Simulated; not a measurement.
# MnI2YHg2, r2SCAN: a self-consistent calculation at fixed positions

Program: an electronic-structure code (development build), plane waves with its own PAW datasets. The cell is a stack of two films. It was generated, and needn't be a real material.

## Input

Lengths are in Å, energies in eV and positions fractional. Keys for the starting density, mixing and convergence are left out.

```yaml
crystal:
  lattice:
    - [4.490578, 0.095925, -0.049419]
    - [-2.328361, -3.875245, 0.007825]
    - [-0.119067, 0.046973, 10.668361]
  atoms:
    - { symbol: Mn, position: [0.061312, 0.964599, 0.034393] }
    - { symbol: I, position: [0.373096, 0.627317, 0.212328] }
    - { symbol: I, position: [0.700991, 0.297738, 0.469259] }
    - { symbol: "Y", position: [0.007217, 0.57727, 0.858978] }
    - { symbol: Hg, position: [0.639789, 0.912737, 0.675008] }
    - { symbol: Hg, position: [0.346654, 0.263752, 0.682213] }
kpoints:
  mp_grid: { grid: [5, 5, 2], shift: [0.0, 0.5, 0.0] }
magnetization:
  spin_polarized: true
scf:
  occupations: { method: fermi_dirac }
hamiltonian:
  pseudopotentials: { kind: paw }
  xc: r2scan
basis:
  ecutwfc: 500
```

## Result

- Free energy: -50474.0119 eV per cell, -8412.3353 eV per atom (its zero depends on the PAW datasets)
- Energy extrapolated to zero smearing: -50473.9595 eV per cell
- Valence electrons: 100
- k-points at the start of the run: 26
- Spin: collinear
- Total spin moment of the cell: about 4.1 μB

Electrons near each atom are the smooth valence density's integral over a sphere (radii in Å: Mn 1.40, I 1.40, Y 1.40, Hg 1.40). The spheres may overlap, only waves up to 11 Å⁻¹ are summed, and the values aren't ionic charges. The spin moments are the program's own, from other spheres that don't overlap.

| Atom | Electrons | Spin moment, μB |
|---|---|---|
| Mn 1 | 13.87 | 4.06 |
| I 2 | 15.04 | 0.05 |
| I 3 | 15.14 | 0.00 |
| Y 4 | 8.89 | -0.13 |
| Hg 5 | 18.94 | -0.01 |
| Hg 6 | 18.95 | -0.01 |

Long-wave Fourier components of the smooth valence density, as its integral over the cell times exp(-iG·r), in electrons:

| h k l | d, Å | Re | Im |
|---|---|---|---|
| 0 0 1 | 10.666 | -8.19 | 20.4 |
| 0 0 2 | 5.333 | -10.5 | -24.8 |
| 1 -1 0 | 3.945 | 4.06 | 3.01 |
| 0 1 0 | 3.825 | 4.99 | -4.13 |
| 1 0 0 | 3.799 | -12.5 | -2.66 |
| 1 -1 -1 | 3.718 | 6.09 | -7.60 |
| 1 -1 1 | 3.682 | 15.5 | 3.05 |
| 0 1 -1 | 3.611 | -6.66 | 8.03 |
| 1 0 -1 | 3.606 | 28.9 | -13.0 |
| 0 1 1 | 3.589 | 14.4 | 31.3 |
| 0 0 3 | 3.555 | 13.7 | -7.81 |
| 1 0 1 | 3.552 | 17.3 | -21.5 |
| 1 -1 -2 | 3.194 | -17.9 | -4.99 |
| 1 -1 2 | 3.149 | 7.29 | -41.8 |

This state isn't known to be the ground state.
